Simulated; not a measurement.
# Ag, a composed functional: a self-consistent calculation at fixed positions

Program: an electronic-structure code (development build), plane waves with its own PAW datasets. The cell matches entry 9013051 of the Crystallography Open Database, at 0.988 times its volume per atom.

## Input

Lengths are in Å, energies in eV and positions fractional. Keys for the starting density, mixing and convergence are left out.

```yaml
crystal:
  lattice:
    - [0.0, 2.06930227, 2.06930227]
    - [2.06930227, 0.0, 2.06930227]
    - [2.06930227, 2.06930227, 0.0]
  atoms:
    - { symbol: Ag, position: [0.0, 0.0, 0.0] }
kpoints:
  mp_grid: { grid: [7, 7, 7], shift: [0.0, 0.0, 0.0] }
magnetization:
  spin_polarized: false
scf:
  occupations: { method: fermi_dirac, width: 0.0415 }
  lower_state_search: "off"
hamiltonian:
  pseudopotentials: { kind: paw }
  xc:
    exchange: { pbe: { weight: 1.0, kappa: 1.132, mu: 0.2669 } }
    correlation: pbe
basis:
  ecutwfc: 420
```

## Result

- Free energy: -7633.2759 eV per cell, -7633.2759 eV per atom (its zero depends on the PAW datasets)
- Energy extrapolated to zero smearing: -7633.2754 eV per cell
- Valence electrons: 19
- k-points at the start of the run: 20
- Spin: not polarised

Electrons near each atom are the smooth valence density's integral over a sphere (radii in Å: Ag 1.40). The spheres may overlap, only waves up to 11 Å⁻¹ are summed, and the values aren't ionic charges.

| Atom | Electrons |
|---|---|
| Ag 1 | 18.07 |

Long-wave Fourier components of the smooth valence density, as its integral over the cell times exp(-iG·r), in electrons:

| h k l | d, Å | Re | Im |
|---|---|---|---|
| 0 0 1 | 2.389 | 10.3 | 0.00 |
| 0 1 0 | 2.389 | 10.3 | 0.00 |
| 1 0 0 | 2.389 | 10.3 | 0.00 |
| 1 1 1 | 2.389 | 10.3 | 0.00 |
| 0 1 1 | 2.069 | 8.76 | 0.00 |
| 1 0 1 | 2.069 | 8.76 | 0.00 |
| 1 1 0 | 2.069 | 8.76 | 0.00 |
| 0 1 -1 | 1.463 | 4.78 | 0.00 |
| 1 0 -1 | 1.463 | 4.78 | 0.00 |
| 1 1 2 | 1.463 | 4.78 | 0.00 |
| 1 2 1 | 1.463 | 4.78 | 0.00 |
| 1 -1 0 | 1.463 | 4.78 | 0.00 |
| 2 1 1 | 1.463 | 4.78 | 0.00 |
| 1 1 -1 | 1.248 | 3.07 | 0.00 |

This state isn't known to be the ground state.
